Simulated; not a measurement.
# RhF6O2, PBEsol: a self-consistent calculation at fixed positions

Program: an electronic-structure code (development build), plane waves with its own PAW datasets. The cell matches entry 4343836 of the Crystallography Open Database, at 0.990 times its volume per atom.

## Input

Lengths are in Å, energies in eV and positions fractional. Keys for the starting density, mixing and convergence are left out.

```yaml
crystal:
  lattice:
    - [4.89539404, 0.0, 0.0]
    - [1.04506766, 4.83609278, 0.0]
    - [0.02974033, 0.98748065, 4.85449112]
  atoms:
    - { symbol: Rh, position: [0.0, 0.0, 0.0], spin: 1.0 }
    - { symbol: F, position: [0.08929, 0.23128, 0.68493] }
    - { symbol: F, position: [0.91071, 0.76872, 0.31507] }
    - { symbol: O, position: [0.5379, 0.57518, 0.55197] }
    - { symbol: O, position: [0.4621, 0.42482, 0.44803] }
    - { symbol: F, position: [0.22848, 0.6859, 0.90448] }
    - { symbol: F, position: [0.77152, 0.3141, 0.09552] }
    - { symbol: F, position: [0.29551, 0.05159, 0.19543] }
    - { symbol: F, position: [0.70449, 0.94841, 0.80457] }
kpoints:
  mp_grid: { grid: [4, 4, 4], shift: [0.0, 0.5, 0.0] }
magnetization:
  spin_polarized: true
scf:
  occupations: { method: fermi_dirac }
hamiltonian:
  pseudopotentials: { kind: paw }
  xc: pbesol
basis:
  ecutwfc: 420
```

## Result

- Free energy: -12250.4145 eV per cell, -1361.1572 eV per atom (its zero depends on the PAW datasets)
- Energy extrapolated to zero smearing: -12250.3316 eV per cell
- Valence electrons: 71
- k-points at the start of the run: 32
- Spin: collinear
- Total spin moment of the cell: about 1.0 μB

Electrons near each atom are the smooth valence density's integral over a sphere (radii in Å: Rh 1.40, F 0.96, O 0.95). The spheres may overlap, only waves up to 11 Å⁻¹ are summed, and the values aren't ionic charges. The spin moments are the program's own, from other spheres that don't overlap.

| Atom | Electrons | Spin moment, μB |
|---|---|---|
| Rh 1 | 17.63 | 1.02 |
| F 2 | 6.65 | 0.14 |
| F 3 | 6.65 | 0.14 |
| O 4 | 6.15 | -0.33 |
| O 5 | 6.15 | -0.33 |
| F 6 | 6.65 | 0.14 |
| F 7 | 6.65 | 0.14 |
| F 8 | 6.66 | 0.17 |
| F 9 | 6.66 | 0.17 |

Long-wave Fourier components of the smooth valence density, as its integral over the cell times exp(-iG·r), in electrons:

| h k l | d, Å | Re | Im |
|---|---|---|---|
| 0 0 1 | 4.854 | 13.6 | 0.00 |
| 1 0 0 | 4.782 | 12.5 | 0.00 |
| 0 1 0 | 4.739 | 13.0 | 0.00 |
| 1 1 0 | 3.797 | 17.3 | 0.00 |
| 0 1 1 | 3.790 | 18.9 | 0.00 |
| 1 0 -1 | 3.471 | 15.0 | 0.00 |
| 1 0 1 | 3.345 | 16.5 | 0.00 |
| 1 1 1 | 3.200 | 11.6 | 0.00 |
| 0 1 -1 | 3.097 | 17.2 | 0.00 |
| 1 -1 0 | 3.055 | 15.3 | 0.00 |
| 1 1 -1 | 2.818 | 12.0 | 0.00 |
| 1 -1 -1 | 2.783 | 11.0 | 0.00 |
| 0 0 2 | 2.427 | 3.69 | 0.00 |
| 1 -1 1 | 2.425 | -25.2 | 0.00 |

This state isn't known to be the ground state.
